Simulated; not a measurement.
# Re8Sc4, PBEsol: a self-consistent calculation at fixed positions

Program: an electronic-structure code (development build), plane waves with its own PAW datasets. The cell is a slab in vacuum. It was generated, and needn't be a real material.

## Input

Lengths are in Å, energies in eV and positions fractional. Keys for the starting density, mixing and convergence are left out.

```yaml
crystal:
  lattice:
    - [5.142197, 0.0, 0.0]
    - [-2.62215, 4.605312, 0.0]
    - [0.0, 0.0, 25.2309752]
  atoms:
    - { symbol: Re, position: [0.957959, 0.976949, 0.49260401] }
    - { symbol: Re, position: [0.943846, 0.987935, 0.66311251] }
    - { symbol: Sc, position: [0.242935, 0.664529, 0.52346478] }
    - { symbol: Sc, position: [0.568991, 0.294528, 0.33688749] }
    - { symbol: Sc, position: [0.306239, 0.694206, 0.6382181] }
    - { symbol: Sc, position: [0.606988, 0.358979, 0.44937668] }
    - { symbol: Re, position: [0.72736, 0.664696, 0.56855215] }
    - { symbol: Re, position: [0.146826, 0.835674, 0.39054663] }
    - { symbol: Re, position: [0.242765, 0.155135, 0.57398198] }
    - { symbol: Re, position: [0.166895, 0.329564, 0.40111258] }
    - { symbol: Re, position: [0.855914, 0.250159, 0.58161738] }
    - { symbol: Re, position: [0.621866, 0.740586, 0.39210529] }
kpoints:
  mp_grid: { grid: [4, 4, 1], shift: [0.5, 0.0, 0.0] }
magnetization:
  spin_polarized: false
scf:
  occupations: { method: fermi_dirac }
  lower_state_search: "off"
hamiltonian:
  pseudopotentials: { kind: paw }
  xc: pbesol
efield:
  axis: 3
  dipole_correction: true
  amplitude: 0.026
basis:
  ecutwfc: 420
```

## Result

- Free energy: -94332.3472 eV per cell, -7861.0289 eV per atom (its zero depends on the PAW datasets)
- Energy extrapolated to zero smearing: -94332.1472 eV per cell
- Valence electrons: 164
- k-points at the start of the run: 8
- Spin: not polarised

Electrons near each atom are the smooth valence density's integral over a sphere (radii in Å: Re 1.40, Sc 1.40). The spheres may overlap, only waves up to 11 Å⁻¹ are summed, and the values aren't ionic charges.

| Atom | Electrons |
|---|---|
| Re 1 | 13.83 |
| Re 2 | 13.50 |
| Sc 3 | 9.83 |
| Sc 4 | 9.68 |
| Sc 5 | 9.60 |
| Sc 6 | 9.92 |
| Re 7 | 13.97 |
| Re 8 | 13.75 |
| Re 9 | 14.19 |
| Re 10 | 14.02 |
| Re 11 | 14.03 |
| Re 12 | 14.08 |

Long-wave Fourier components of the smooth valence density, as its integral over the cell times exp(-iG·r), in electrons:

| h k l | d, Å | Re | Im |
|---|---|---|---|
| 0 0 1 | 25.231 | -131 | 1.96 |
| 0 0 2 | 12.616 | 56.0 | -2.18 |
| 0 0 3 | 8.410 | 13.9 | 2.45 |
| 0 0 4 | 6.308 | -44.4 | -6.42 |
| 0 0 5 | 5.046 | 37.0 | 14.6 |
| 0 1 0 | 4.605 | 8.03 | 3.37 |
| 0 1 1 | 4.530 | -7.65 | 7.34 |
| 0 1 -1 | 4.530 | -1.67 | -13.0 |
| 1 -1 0 | 4.511 | 28.5 | 0.77 |
| 1 0 0 | 4.469 | 15.1 | -2.83 |
| 1 -1 1 | 4.441 | -35.0 | 1.41 |
| 1 -1 -1 | 4.441 | -11.5 | -2.69 |
| 1 0 1 | 4.400 | -15.3 | 17.5 |
| 1 0 -1 | 4.400 | -11.1 | -12.4 |

This state isn't known to be the ground state.
